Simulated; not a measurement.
# Ti12O24, r2SCAN +U: a self-consistent calculation at fixed positions

Program: an electronic-structure code (development build), plane waves with its own PAW datasets. The cell is a crystal's, with a point defect. It was generated, and needn't be a real material.

## Input

Lengths are in Å, energies in eV and positions fractional. Keys for the starting density, mixing and convergence are left out.

```yaml
crystal:
  lattice:
    - [4.63801994, 4.63801994, 0.0]
    - [-4.63801994, 4.63801994, 0.0]
    - [0.0, 0.0, 8.97456859]
  atoms:
    - { symbol: Ti, position: [0.0, 0.009931559, 0.008445203] }
    - { symbol: Ti, position: [0.0, 0.0, 0.333333333] }
    - { symbol: Ti, position: [0.0, 0.009931559, 0.658221463] }
    - { symbol: Ti, position: [0.5, 0.5, 0.0] }
    - { symbol: Ti, position: [0.5, 0.5, 0.333333333] }
    - { symbol: Ti, position: [0.5, 0.5, 0.666666667] }
    - { symbol: Ti, position: [0.5, 0.0, 0.166666667] }
    - { symbol: Ti, position: [0.5, 0.0, 0.5] }
    - { symbol: Ti, position: [0.5, 0.0, 0.833333333] }
    - { symbol: Ti, position: [0.0, 0.5, 0.166666667] }
    - { symbol: Ti, position: [0.0, 0.5, 0.5] }
    - { symbol: Ti, position: [0.0, 0.484763279, 0.833333333] }
    - { symbol: O, position: [0.304, 0.0, 0.0] }
    - { symbol: O, position: [0.304, 0.0, 0.333333333] }
    - { symbol: O, position: [0.304, 0.0, 0.666666667] }
    - { symbol: O, position: [0.804, 0.5, 0.0] }
    - { symbol: O, position: [0.804, 0.5, 0.333333333] }
    - { symbol: O, position: [0.804, 0.5, 0.666666667] }
    - { symbol: O, position: [0.696, 0.0, 0.0] }
    - { symbol: O, position: [0.696, 0.0, 0.333333333] }
    - { symbol: O, position: [0.696, 0.0, 0.666666667] }
    - { symbol: O, position: [0.196, 0.5, 0.0] }
    - { symbol: O, position: [0.196, 0.5, 0.333333333] }
    - { symbol: O, position: [0.196, 0.5, 0.666666667] }
    - { symbol: O, position: [0.5, 0.696, 0.166666667] }
    - { symbol: O, position: [0.5, 0.696, 0.5] }
    - { symbol: O, position: [0.5, 0.696, 0.833333333] }
    - { symbol: O, position: [0.0, 0.196, 0.166666667] }
    - { symbol: O, position: [0.0, 0.196, 0.5] }
    - { symbol: O, position: [0.0, 0.196, 0.833333333] }
    - { symbol: O, position: [0.5, 0.304, 0.166666667] }
    - { symbol: O, position: [0.5, 0.304, 0.5] }
    - { symbol: O, position: [0.5, 0.304, 0.833333333] }
    - { symbol: O, position: [0.0, 0.804, 0.166666667] }
    - { symbol: O, position: [0.0, 0.804, 0.5] }
    - { symbol: O, position: [0.0, 0.804, 0.833333333], spin: 1.0 }
kpoints:
  mp_grid: { grid: [3, 3, 2], shift: [0.0, 0.0, 0.0] }
magnetization:
  spin_polarized: true
scf:
  occupations: { method: fermi_dirac, width: 0.0276 }
hamiltonian:
  pseudopotentials: { kind: paw }
  xc: r2scan
  hubbard:
    projectors: all-electron-ortho-atomic
    sites: [{ species: O, l: p, u_eff: 6.01 }]
basis:
  ecutwfc: 500
total_charge: 1
```

## Result

- Free energy: -43703.5775 eV per cell, -1213.9883 eV per atom (its zero depends on the PAW datasets)
- Energy extrapolated to zero smearing: -43703.5775 eV per cell
- Valence electrons: 287
- k-points at the start of the run: 8
- Spin: collinear

Electrons near each atom are the smooth valence density's integral over a sphere (radii in Å: Ti 1.40, O 0.95). The spheres may overlap, only waves up to 11 Å⁻¹ are summed, and the values aren't ionic charges. The spin moments are the program's own, from other spheres that don't overlap.

| Atom | Electrons | Spin moment, μB |
|---|---|---|
| Ti 1 | 11.58 | -0.01 |
| Ti 2 | 11.53 | 0.00 |
| Ti 3 | 11.58 | -0.01 |
| Ti 4 | 11.52 | 0.00 |
| Ti 5 | 11.51 | 0.00 |
| Ti 6 | 11.52 | 0.00 |
| Ti 7 | 11.51 | 0.00 |
| Ti 8 | 11.51 | 0.00 |
| Ti 9 | 11.52 | 0.00 |
| Ti 10 | 11.51 | 0.00 |
| Ti 11 | 11.51 | 0.00 |
| Ti 12 | 11.58 | -0.01 |
| O 13 | 5.84 | 0.02 |
| O 14 | 5.84 | 0.00 |
| O 15 | 5.84 | 0.02 |
| O 16 | 5.84 | 0.01 |
| O 17 | 5.84 | 0.00 |
| O 18 | 5.84 | 0.01 |
| O 19 | 5.84 | 0.02 |
| O 20 | 5.84 | 0.00 |
| O 21 | 5.84 | 0.02 |
| O 22 | 5.84 | 0.01 |
| O 23 | 5.84 | 0.00 |
| O 24 | 5.84 | 0.01 |
| O 25 | 5.84 | 0.00 |
| O 26 | 5.84 | 0.00 |
| O 27 | 5.85 | 0.00 |
| O 28 | 5.87 | 0.00 |
| O 29 | 5.87 | 0.00 |
| O 30 | 5.87 | 0.00 |
| O 31 | 5.84 | 0.00 |
| O 32 | 5.84 | 0.00 |
| O 33 | 5.84 | 0.00 |
| O 34 | 5.84 | 0.00 |
| O 35 | 5.84 | 0.00 |
| O 36 | 5.55 | 0.83 |

Long-wave Fourier components of the smooth valence density, as its integral over the cell times exp(-iG·r), in electrons:

| h k l | d, Å | Re | Im |
|---|---|---|---|
| 0 0 1 | 8.975 | -0.58 | -1.00 |
| 0 1 0 | 6.559 | -0.11 | -2.38 |
| 1 0 0 | 6.559 | -0.27 | 0.00 |
| 0 1 1 | 5.296 | 0.99 | -1.68 |
| 0 1 -1 | 5.296 | -1.94 | -0.02 |
| 1 0 1 | 5.296 | -0.54 | -0.93 |
| 1 0 -1 | 5.296 | -0.54 | 0.93 |
| 1 1 0 | 4.638 | -0.07 | -2.15 |
| 1 -1 0 | 4.638 | -0.07 | 2.15 |
| 0 0 2 | 4.487 | 0.92 | -1.59 |
| 1 1 1 | 4.120 | 0.89 | -1.51 |
| 1 1 -1 | 4.120 | -1.75 | -0.02 |
| 1 -1 1 | 4.120 | -1.75 | 0.02 |
| 1 -1 -1 | 4.120 | 0.89 | 1.51 |

This state isn't known to be the ground state.
